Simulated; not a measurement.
# Ni2O8Cr4, LDA: a self-consistent calculation at fixed positions

Program: an electronic-structure code (development build), plane waves with its own PAW datasets. The cell matches entry 1536758 of the Crystallography Open Database, at 0.982 times its volume per atom.

## Input

Lengths are in Å, energies in eV and positions fractional. Keys for the starting density, mixing and convergence are left out.

```yaml
crystal:
  lattice:
    - [-2.86242521, 2.86242521, 4.22406498]
    - [2.86242521, -2.86242521, 4.22406498]
    - [2.86242521, 2.86242521, -4.22406498]
  atoms:
    - { symbol: Ni, position: [0.0, 0.0, 0.0] }
    - { symbol: Ni, position: [0.75, 0.25, 0.5] }
    - { symbol: O, position: [0.631, 0.392, 0.239] }
    - { symbol: O, position: [0.142, 0.403, 0.261] }
    - { symbol: O, position: [0.153, 0.392, 0.761] }
    - { symbol: O, position: [0.142, 0.881, 0.739] }
    - { symbol: O, position: [0.119, 0.858, 0.261] }
    - { symbol: O, position: [0.608, 0.369, 0.761] }
    - { symbol: O, position: [0.597, 0.858, 0.739] }
    - { symbol: O, position: [0.608, 0.847, 0.239] }
    - { symbol: Cr, position: [0.875, 0.625, 0.25] }
    - { symbol: Cr, position: [0.375, 0.625, 0.25] }
    - { symbol: Cr, position: [0.375, 0.625, 0.75] }
    - { symbol: Cr, position: [0.375, 0.125, 0.75] }
kpoints:
  mp_grid: { grid: [4, 4, 5], shift: [0.5, 0.5, 0.5] }
magnetization:
  spin_polarized: false
scf:
  occupations: { method: fermi_dirac }
  lower_state_search: "off"
hamiltonian:
  pseudopotentials: { kind: paw }
  xc: lda
basis:
  ecutwfc: 420
```

## Result

- Free energy: -29280.6861 eV per cell, -2091.4776 eV per atom (its zero depends on the PAW datasets)
- Energy extrapolated to zero smearing: -29280.4032 eV per cell
- Valence electrons: 140
- k-points at the start of the run: 26
- Spin: not polarised

Electrons near each atom are the smooth valence density's integral over a sphere (radii in Å: Ni 1.38, O 0.95, Cr 1.40). The spheres may overlap, only waves up to 11 Å⁻¹ are summed, and the values aren't ionic charges.

| Atom | Electrons |
|---|---|
| Ni 1 | 18.12 |
| Ni 2 | 18.12 |
| O 3 | 5.70 |
| O 4 | 5.70 |
| O 5 | 5.70 |
| O 6 | 5.70 |
| O 7 | 5.70 |
| O 8 | 5.70 |
| O 9 | 5.70 |
| O 10 | 5.70 |
| Cr 11 | 14.28 |
| Cr 12 | 14.28 |
| Cr 13 | 14.28 |
| Cr 14 | 14.28 |

Long-wave Fourier components of the smooth valence density, as its integral over the cell times exp(-iG·r), in electrons:

| h k l | d, Å | Re | Im |
|---|---|---|---|
| 0 1 0 | 4.739 | -3.16 | 3.16 |
| 0 1 -1 | 4.739 | -3.16 | -3.16 |
| 1 0 0 | 4.739 | -3.16 | -3.16 |
| 1 0 -1 | 4.739 | -3.16 | 3.16 |
| 0 2 -1 | 2.923 | 27.2 | 0.00 |
| 1 1 0 | 2.923 | 27.2 | 0.00 |
| 1 1 -2 | 2.923 | 27.2 | 0.00 |
| 2 0 -1 | 2.923 | 27.2 | 0.00 |
| 1 -1 1 | 2.862 | 26.6 | 0.00 |
| 1 -1 -1 | 2.862 | 26.6 | 0.00 |
| 1 2 -2 | 2.527 | 21.3 | -21.3 |
| 1 2 -1 | 2.527 | 21.3 | 21.3 |
| 2 1 -2 | 2.527 | 21.3 | 21.3 |
| 2 1 -1 | 2.527 | 21.3 | -21.3 |

This state isn't known to be the ground state.
